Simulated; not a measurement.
# Ni2O2Cl2, PBE: a self-consistent calculation at fixed positions

Program: an electronic-structure code (development build), plane waves with its own PAW datasets. The cell is a known structure type with other elements put in, at an estimated volume. It was generated, and needn't be a real material.

## Input

Lengths are in Å, energies in eV and positions fractional. Keys for the starting density, mixing and convergence are left out.

```yaml
crystal:
  lattice:
    - [3.58734826, 0.0, 0.0]
    - [0.0, 3.57743837, 0.0]
    - [0.0, 0.0, 7.60081691]
  atoms:
    - { symbol: Ni, position: [0.0, 0.5, 0.07] }
    - { symbol: Ni, position: [0.5, 0.0, 0.93] }
    - { symbol: O, position: [0.0, 0.0, 0.94] }
    - { symbol: O, position: [0.5, 0.5, 0.06] }
    - { symbol: Cl, position: [0.0, 0.0, 0.3] }
    - { symbol: Cl, position: [0.5, 0.5, 0.7] }
kpoints:
  mp_grid: { grid: [5, 5, 3], shift: [0.5, 0.5, 0.5] }
magnetization:
  spin_polarized: false
scf:
  occupations: { method: fermi_dirac }
  lower_state_search: "off"
hamiltonian:
  pseudopotentials: { kind: paw }
  xc: pbe
basis:
  ecutwfc: 420
```

## Result

- Free energy: -14970.2889 eV per cell, -2495.0481 eV per atom (its zero depends on the PAW datasets)
- Energy extrapolated to zero smearing: -14970.1546 eV per cell
- Valence electrons: 62
- k-points at the start of the run: 18
- Spin: not polarised

Electrons near each atom are the smooth valence density's integral over a sphere (radii in Å: Ni 1.38, O 0.95, Cl 1.28). The spheres may overlap, only waves up to 11 Å⁻¹ are summed, and the values aren't ionic charges.

| Atom | Electrons |
|---|---|
| Ni 1 | 18.35 |
| Ni 2 | 18.35 |
| O 3 | 5.71 |
| O 4 | 5.71 |
| Cl 5 | 6.08 |
| Cl 6 | 6.08 |

Long-wave Fourier components of the smooth valence density, as its integral over the cell times exp(-iG·r), in electrons:

| h k l | d, Å | Re | Im |
|---|---|---|---|
| 0 0 1 | 7.601 | 37.4 | 0.00 |
| 0 0 2 | 3.800 | 18.6 | 0.00 |
| 1 0 1 | 3.244 | 0.00 | -15.6 |
| 1 0 -1 | 3.244 | 0.00 | 15.6 |
| 0 1 1 | 3.237 | 0.00 | 7.87 |
| 0 1 -1 | 3.237 | 0.00 | -7.87 |
| 1 0 2 | 2.609 | 0.00 | -10.8 |
| 1 0 -2 | 2.609 | 0.00 | 10.8 |
| 0 1 2 | 2.605 | 0.00 | 27.9 |
| 0 1 -2 | 2.605 | 0.00 | -27.9 |
| 0 0 3 | 2.534 | 13.6 | 0.00 |
| 1 1 0 | 2.533 | -11.7 | 0.00 |
| 1 -1 0 | 2.533 | -11.7 | 0.00 |
| 1 1 1 | 2.403 | -16.1 | 0.00 |

This state isn't known to be the ground state.
